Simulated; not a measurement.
# Sb12Hf2, a composed functional: a self-consistent calculation at fixed positions

Program: an electronic-structure code (development build), plane waves with its own PAW datasets. The cell is a known structure type with other elements put in, then strained and with its atoms displaced. It was generated, and needn't be a real material.

## Input

Lengths are in Å, energies in eV and positions fractional. Keys for the starting density, mixing and convergence are left out.

```yaml
crystal:
  lattice:
    - [6.504493, -0.031238, 0.085921]
    - [-0.031238, 6.623645, 0.042036]
    - [0.110141, 0.053885, 8.434293]
  atoms:
    - { symbol: Sb, position: [2.1e-05, 0.998994, 0.166989] }
    - { symbol: Sb, position: [0.995771, 0.993443, 0.825929] }
    - { symbol: Sb, position: [0.499883, 0.493586, 0.831202] }
    - { symbol: Sb, position: [0.495893, 0.49311, 0.160629] }
    - { symbol: Sb, position: [0.195617, 0.685863, 0.354584] }
    - { symbol: Sb, position: [0.310816, 0.202579, 0.35159] }
    - { symbol: Sb, position: [0.801406, 0.307641, 0.348349] }
    - { symbol: Sb, position: [0.690093, 0.813351, 0.352313] }
    - { symbol: Sb, position: [0.184802, 0.313348, 0.654641] }
    - { symbol: Sb, position: [0.304584, 0.810292, 0.665885] }
    - { symbol: Sb, position: [0.820453, 0.687843, 0.646462] }
    - { symbol: Sb, position: [0.685458, 0.1829, 0.651318] }
    - { symbol: Hf, position: [0.005586, 0.501292, 0.991701] }
    - { symbol: Hf, position: [0.50195, 0.991657, 0.999738] }
kpoints:
  mp_grid: { grid: [3, 3, 2], shift: [0.5, 0.5, 0.5] }
magnetization:
  spin_polarized: false
scf:
  occupations: { method: fermi_dirac }
  lower_state_search: "off"
hamiltonian:
  pseudopotentials: { kind: paw }
  xc: { exchange: { rpw86: 0.37, slater: 0.63 }, correlation: pbe }
basis:
  ecutwfc: 420
```

## Result

- Free energy: -107547.5958 eV per cell, -7681.9711 eV per atom (its zero depends on the PAW datasets)
- Energy extrapolated to zero smearing: -107547.3982 eV per cell
- Valence electrons: 232
- k-points at the start of the run: 9
- Spin: not polarised

Electrons near each atom are the smooth valence density's integral over a sphere (radii in Å: Sb 1.40, Hf 1.40). The spheres may overlap, only waves up to 11 Å⁻¹ are summed, and the values aren't ionic charges.

| Atom | Electrons |
|---|---|
| Sb 1 | 13.18 |
| Sb 2 | 13.27 |
| Sb 3 | 13.23 |
| Sb 4 | 13.23 |
| Sb 5 | 13.09 |
| Sb 6 | 13.14 |
| Sb 7 | 13.12 |
| Sb 8 | 13.12 |
| Sb 9 | 13.16 |
| Sb 10 | 13.17 |
| Sb 11 | 13.15 |
| Sb 12 | 13.15 |
| Hf 13 | 23.58 |
| Hf 14 | 23.58 |

Long-wave Fourier components of the smooth valence density, as its integral over the cell times exp(-iG·r), in electrons:

| h k l | d, Å | Re | Im |
|---|---|---|---|
| 0 0 1 | 8.432 | 11.9 | 3.19 |
| 0 1 0 | 6.623 | -0.73 | 0.56 |
| 1 0 0 | 6.503 | 0.09 | -0.91 |
| 0 1 1 | 5.241 | -1.60 | 1.13 |
| 1 0 1 | 5.216 | -0.12 | 1.26 |
| 0 1 -1 | 5.176 | 1.59 | 1.49 |
| 1 0 -1 | 5.085 | -2.26 | -3.94 |
| 1 -1 0 | 4.663 | -9.42 | 1.70 |
| 1 1 0 | 4.617 | -8.54 | 5.30 |
| 0 0 2 | 4.216 | -10.5 | 2.44 |
| 1 1 1 | 4.098 | -11.3 | -2.41 |
| 1 -1 1 | 4.098 | -11.4 | -1.03 |
| 1 -1 -1 | 4.064 | -13.7 | 3.71 |
| 1 1 -1 | 4.003 | -11.5 | -0.48 |

This state isn't known to be the ground state.
